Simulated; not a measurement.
# MnO3La, PBEsol +U: a self-consistent calculation at fixed positions

Program: an electronic-structure code (development build), plane waves with its own PAW datasets. The cell is a known structure type with other elements put in, at an estimated volume. It was generated, and needn't be a real material.

## Input

Lengths are in Å, energies in eV and positions fractional. Keys for the starting density, mixing and convergence are left out.

```yaml
crystal:
  lattice:
    - [4.08939529, 0.0, 0.0]
    - [0.0, 4.08939529, 0.0]
    - [0.0, 0.0, 4.08939529]
  atoms:
    - { symbol: Mn, position: [0.0, 0.0, 0.0], spin: 4.0 }
    - { symbol: O, position: [0.5, 0.0, 0.0] }
    - { symbol: O, position: [0.0, 0.5, 0.0] }
    - { symbol: O, position: [0.0, 0.0, 0.5] }
    - { symbol: La, position: [0.5, 0.5, 0.5] }
kpoints:
  mp_grid: { grid: [5, 5, 5], shift: [0.0, 0.0, 0.0] }
magnetization:
  spin_polarized: true
scf:
  occupations: { method: fermi_dirac, width: 0.0557 }
hamiltonian:
  pseudopotentials: { kind: paw }
  xc: pbesol
  hubbard:
    projectors: all-electron-ortho-atomic
    sites: [{ species: Mn, l: d, u_eff: 5.15 }]
basis:
  ecutwfc: 420
```

## Result

- Free energy: -11714.9860 eV per cell, -2342.9972 eV per atom (its zero depends on the PAW datasets)
- Energy extrapolated to zero smearing: -11714.9804 eV per cell
- Valence electrons: 44
- k-points at the start of the run: 10
- Spin: collinear
- Total spin moment of the cell: about 4.0 μB

Electrons near each atom are the smooth valence density's integral over a sphere (radii in Å: Mn 1.40, O 0.95, La 1.40). The spheres may overlap, only waves up to 11 Å⁻¹ are summed, and the values aren't ionic charges. The spin moments are the program's own, from other spheres that don't overlap.

| Atom | Electrons | Spin moment, μB |
|---|---|---|
| Mn 1 | 14.72 | 3.69 |
| O 2 | 5.60 | -0.09 |
| O 3 | 5.60 | -0.09 |
| O 4 | 5.60 | -0.09 |
| La 5 | 7.97 | 0.02 |

Eigenvalues of the Hubbard occupation matrices (spin up; spin down):

- Mn 1 3d: 0.81 0.81 1.00 1.00 1.00; 0.05 0.05 0.05 0.15 0.15

Long-wave Fourier components of the smooth valence density, as its integral over the cell times exp(-iG·r), in electrons:

| h k l | d, Å | Re | Im |
|---|---|---|---|
| 0 0 1 | 4.089 | 11.1 | 0.00 |
| 0 1 0 | 4.089 | 11.1 | 0.00 |
| 1 0 0 | 4.089 | 11.1 | 0.00 |
| 0 1 1 | 2.892 | 9.32 | 0.00 |
| 0 1 -1 | 2.892 | 9.32 | 0.00 |
| 1 0 1 | 2.892 | 9.32 | 0.00 |
| 1 0 -1 | 2.892 | 9.32 | 0.00 |
| 1 1 0 | 2.892 | 9.32 | 0.00 |
| 1 -1 0 | 2.892 | 9.32 | 0.00 |
| 1 1 1 | 2.361 | -4.75 | 0.00 |
| 1 1 -1 | 2.361 | -4.75 | 0.00 |
| 1 -1 1 | 2.361 | -4.75 | 0.00 |
| 1 -1 -1 | 2.361 | -4.75 | 0.00 |
| 0 0 2 | 2.045 | 18.4 | 0.00 |

This state isn't known to be the ground state.
